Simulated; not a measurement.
# OsHg, r2SCAN: a self-consistent calculation at fixed positions

Program: an electronic-structure code (development build), plane waves with its own PAW datasets. The cell is a known structure type with other elements put in, at an estimated volume. It was generated, and needn't be a real material.

## Input

Lengths are in Å, energies in eV and positions fractional. Keys for the starting density, mixing and convergence are left out.

```yaml
crystal:
  lattice:
    - [0.0, 2.772539, 2.772539]
    - [2.772539, 0.0, 2.772539]
    - [2.772539, 2.772539, 0.0]
  atoms:
    - { symbol: Os, position: [0.25, 0.25, 0.25] }
    - { symbol: Hg, position: [0.0, 0.0, 0.0] }
kpoints:
  mp_grid: { grid: [6, 6, 6], shift: [0.0, 0.0, 0.0] }
magnetization:
  spin_polarized: false
scf:
  occupations: { method: methfessel_paxton, width: 0.0247 }
  lower_state_search: "off"
hamiltonian:
  pseudopotentials: { kind: paw }
  xc: r2scan
basis:
  ecutwfc: 500
```

## Result

- Free energy: -25219.0978 eV per cell, -12609.5489 eV per atom (its zero depends on the PAW datasets)
- Energy extrapolated to zero smearing: -25219.0978 eV per cell
- Valence electrons: 36
- k-points at the start of the run: 16
- Spin: not polarised

Electrons near each atom are the smooth valence density's integral over a sphere (radii in Å: Os 1.40, Hg 1.40). The spheres may overlap, only waves up to 11 Å⁻¹ are summed, and the values aren't ionic charges.

| Atom | Electrons |
|---|---|
| Os 1 | 15.13 |
| Hg 2 | 19.31 |

Long-wave Fourier components of the smooth valence density, as its integral over the cell times exp(-iG·r), in electrons:

| h k l | d, Å | Re | Im |
|---|---|---|---|
| 0 0 1 | 3.201 | 13.1 | -9.66 |
| 0 1 0 | 3.201 | 13.1 | -9.66 |
| 1 0 0 | 3.201 | 13.1 | -9.66 |
| 1 1 1 | 3.201 | 13.1 | 9.66 |
| 0 1 1 | 2.772 | 3.20 | 0.00 |
| 1 0 1 | 2.772 | 3.20 | 0.00 |
| 1 1 0 | 2.772 | 3.20 | 0.00 |
| 0 1 -1 | 1.960 | 12.5 | 0.00 |
| 1 0 -1 | 1.960 | 12.5 | 0.00 |
| 1 1 2 | 1.960 | 12.5 | 0.00 |
| 1 -1 0 | 1.960 | 12.5 | 0.00 |
| 1 2 1 | 1.960 | 12.5 | 0.00 |
| 2 1 1 | 1.960 | 12.5 | 0.00 |
| 0 1 2 | 1.672 | 5.47 | 3.50 |

This state isn't known to be the ground state.
